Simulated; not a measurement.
# O2NaTi, BLYP: a self-consistent calculation at fixed positions

Program: an electronic-structure code (development build), plane waves with its own PAW datasets. The cell is a known structure type with other elements put in, at an estimated volume. It was generated, and needn't be a real material.

## Input

Lengths are in Å, energies in eV and positions fractional. Keys for the starting density, mixing and convergence are left out.

```yaml
crystal:
  lattice:
    - [0.0, 2.91006392, 0.0]
    - [2.86427601, -1.45503146, 0.0]
    - [-0.57972349, 1.45503146, -5.40828192]
  atoms:
    - { symbol: O, position: [0.278, 0.761, 0.205] }
    - { symbol: O, position: [0.722, 0.239, 0.795] }
    - { symbol: Na, position: [0.5, 0.5, 0.5] }
    - { symbol: Ti, position: [0.0, 0.0, 0.0] }
kpoints:
  mp_grid: { grid: [7, 6, 4], shift: [0.5, 0.5, 0.5] }
magnetization:
  spin_polarized: false
scf:
  occupations: { method: fermi_dirac }
  lower_state_search: "off"
hamiltonian:
  pseudopotentials: { kind: paw }
  xc: blyp
basis:
  ecutwfc: 420
```

## Result

- Free energy: -5138.9781 eV per cell, -1284.7445 eV per atom (its zero depends on the PAW datasets)
- Energy extrapolated to zero smearing: -5138.9315 eV per cell
- Valence electrons: 33
- k-points at the start of the run: 84
- Spin: not polarised

Electrons near each atom are the smooth valence density's integral over a sphere (radii in Å: O 0.95, Na 1.40, Ti 1.40). The spheres may overlap, only waves up to 11 Å⁻¹ are summed, and the values aren't ionic charges.

| Atom | Electrons |
|---|---|
| O 1 | 5.74 |
| O 2 | 5.74 |
| Na 3 | 8.49 |
| Ti 4 | 11.50 |

Long-wave Fourier components of the smooth valence density, as its integral over the cell times exp(-iG·r), in electrons:

| h k l | d, Å | Re | Im |
|---|---|---|---|
| 0 0 1 | 5.408 | 5.07 | 0.00 |
| 0 1 0 | 2.848 | 1.08 | 0.00 |
| 0 0 2 | 2.704 | 5.85 | 0.00 |
| 0 1 -1 | 2.639 | 5.07 | 0.00 |
| 1 0 0 | 2.548 | -1.27 | 0.00 |
| 1 -1 1 | 2.548 | -1.27 | 0.00 |
| 1 0 1 | 2.493 | 4.52 | 0.00 |
| 1 -1 0 | 2.493 | 4.52 | 0.00 |
| 0 1 1 | 2.416 | 19.6 | 0.00 |
| 1 0 -1 | 2.154 | 17.0 | 0.00 |
| 1 -1 2 | 2.154 | 17.0 | 0.00 |
| 0 1 -2 | 2.075 | -4.18 | 0.00 |
| 1 0 2 | 2.058 | -2.80 | 0.00 |
| 1 -1 -1 | 2.058 | -2.80 | 0.00 |

This state isn't known to be the ground state.
